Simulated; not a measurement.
# I6Cs2Pt, r2SCAN: a self-consistent calculation at fixed positions

Program: an electronic-structure code (development build), plane waves with its own PAW datasets. The cell is strained, with displaced atoms. It was generated, and needn't be a real material.

## Input

Lengths are in Å, energies in eV and positions fractional. Keys for the starting density, mixing and convergence are left out.

```yaml
crystal:
  lattice:
    - [0.00552, 5.497386, 5.74137]
    - [5.9154, 0.138936, 5.607954]
    - [5.834361, 5.282931, 0.219975]
  atoms:
    - { symbol: I, position: [0.233672, 0.240067, 0.761283] }
    - { symbol: I, position: [0.779396, 0.770828, 0.219322] }
    - { symbol: I, position: [0.735472, 0.242318, 0.247204] }
    - { symbol: I, position: [0.236392, 0.78604, 0.751991] }
    - { symbol: I, position: [0.229894, 0.782708, 0.270787] }
    - { symbol: I, position: [0.77505, 0.23996, 0.742419] }
    - { symbol: Cs, position: [0.221277, 0.259983, 0.22934] }
    - { symbol: Cs, position: [0.755627, 0.729322, 0.788749] }
    - { symbol: Pt, position: [0.975717, 0.993534, 0.020315] }
kpoints:
  mp_grid: { grid: [3, 3, 3], shift: [0.5, 0.5, 0.0] }
magnetization:
  spin_polarized: false
scf:
  occupations: { method: fermi_dirac }
  lower_state_search: "off"
hamiltonian:
  pseudopotentials: { kind: paw }
  xc: r2scan
basis:
  ecutwfc: 500
```

## Result

- Free energy: -69084.0315 eV per cell, -7676.0035 eV per atom (its zero depends on the PAW datasets)
- Energy extrapolated to zero smearing: -69084.0158 eV per cell
- Valence electrons: 138
- k-points at the start of the run: 14
- Spin: not polarised

Electrons near each atom are the smooth valence density's integral over a sphere (radii in Å: I 1.40, Cs 1.40, Pt 1.40). The spheres may overlap, only waves up to 11 Å⁻¹ are summed, and the values aren't ionic charges.

| Atom | Electrons |
|---|---|
| I 1 | 15.10 |
| I 2 | 15.32 |
| I 3 | 15.08 |
| I 4 | 15.07 |
| I 5 | 15.11 |
| I 6 | 15.15 |
| Cs 7 | 6.69 |
| Cs 8 | 6.69 |
| Pt 9 | 17.16 |

Long-wave Fourier components of the smooth valence density, as the integral over the cell of the density times exp(-iG·r), in electrons:

| h k l | d, Å | Re | Im |
|---|---|---|---|
| 1 1 1 | 6.580 | 18.7 | 1.11 |
| 1 0 0 | 6.576 | 25.8 | 2.21 |
| 0 1 0 | 6.344 | 25.5 | -0.18 |
| 0 0 1 | 6.227 | 19.8 | -1.76 |
| 0 1 1 | 5.871 | 31.2 | -0.99 |
| 1 1 0 | 5.555 | 31.6 | 1.23 |
| 1 0 1 | 5.312 | 31.4 | 4.92 |
| 1 2 1 | 4.067 | -1.92 | 0.67 |
| 1 0 -1 | 4.004 | -2.61 | 5.83 |
| 2 1 1 | 3.970 | -2.61 | 11.0 |
| 1 -1 0 | 3.967 | -1.16 | -3.97 |
| 1 1 2 | 3.911 | -2.21 | 4.25 |
| 0 1 -1 | 3.720 | -2.89 | 3.66 |
| 1 2 2 | 3.512 | 2.59 | 2.03 |

This state isn't known to be the ground state.
